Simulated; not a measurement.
# Si6, PBE: a self-consistent calculation at fixed positions

Program: an electronic-structure code (development build), plane waves with its own PAW datasets. The cell is a crystal's, with a point defect. It was generated, and needn't be a real material.

## Input

Lengths are in Å, energies in eV and positions fractional. Keys for the starting density, mixing and convergence are left out.

```yaml
crystal:
  lattice:
    - [5.347701, 0.144256, -0.078332]
    - [0.144256, 5.281678, 0.02609]
    - [-0.078332, 0.02609, 5.245404]
  atoms:
    - { symbol: Si, position: [0.200058, 0.497309, 0.501892] }
    - { symbol: Si, position: [0.487319, 0.212864, 0.492586] }
    - { symbol: Si, position: [0.811889, 0.505086, 0.49449] }
    - { symbol: Si, position: [0.488632, 0.49853, 0.21203] }
    - { symbol: Si, position: [0.500348, 0.51699, 0.757095] }
    - { symbol: Si, position: [0.010849, 0.995221, 0.989837] }
kpoints:
  mp_grid: { grid: [4, 4, 4], shift: [0.5, 0.5, 0.0] }
magnetization:
  spin_polarized: false
scf:
  occupations: { method: fermi_dirac }
  lower_state_search: "off"
hamiltonian:
  pseudopotentials: { kind: paw }
  xc: pbe
basis:
  ecutwfc: 420
```

## Result

- Free energy: -3804.8364 eV per cell, -634.1394 eV per atom (its zero depends on the PAW datasets)
- Energy extrapolated to zero smearing: -3804.7494 eV per cell
- Valence electrons: 24
- k-points at the start of the run: 32
- Spin: not polarised

Electrons near each atom are the smooth valence density's integral over a sphere (radii in Å: Si 1.40). The spheres may overlap, only waves up to 11 Å⁻¹ are summed, and the values aren't ionic charges.

| Atom | Electrons |
|---|---|
| Si 1 | 4.23 |
| Si 2 | 4.03 |
| Si 3 | 3.83 |
| Si 4 | 3.84 |
| Si 5 | 3.97 |
| Si 6 | 2.49 |

Long-wave Fourier components of the smooth valence density, as its integral over the cell times exp(-iG·r), in electrons:

| h k l | d, Å | Re | Im |
|---|---|---|---|
| 1 0 0 | 5.340 | -3.71 | -0.67 |
| 0 1 0 | 5.276 | -7.37 | -2.19 |
| 0 0 1 | 5.244 | -4.75 | 0.04 |
| 1 1 0 | 3.860 | 3.44 | 1.79 |
| 1 0 -1 | 3.799 | 1.89 | -0.02 |
| 0 1 1 | 3.740 | 3.96 | 1.81 |
| 0 1 -1 | 3.699 | 4.44 | 1.63 |
| 1 0 1 | 3.687 | 1.75 | 0.23 |
| 1 -1 0 | 3.655 | 3.60 | -1.54 |
| 1 1 -1 | 3.129 | 2.24 | -1.37 |
| 1 1 1 | 3.088 | 2.58 | -1.07 |
| 1 -1 -1 | 3.039 | 2.07 | 0.87 |
| 1 -1 1 | 2.959 | 1.60 | 0.99 |
| 2 0 0 | 2.670 | 1.69 | 0.20 |

This state isn't known to be the ground state.
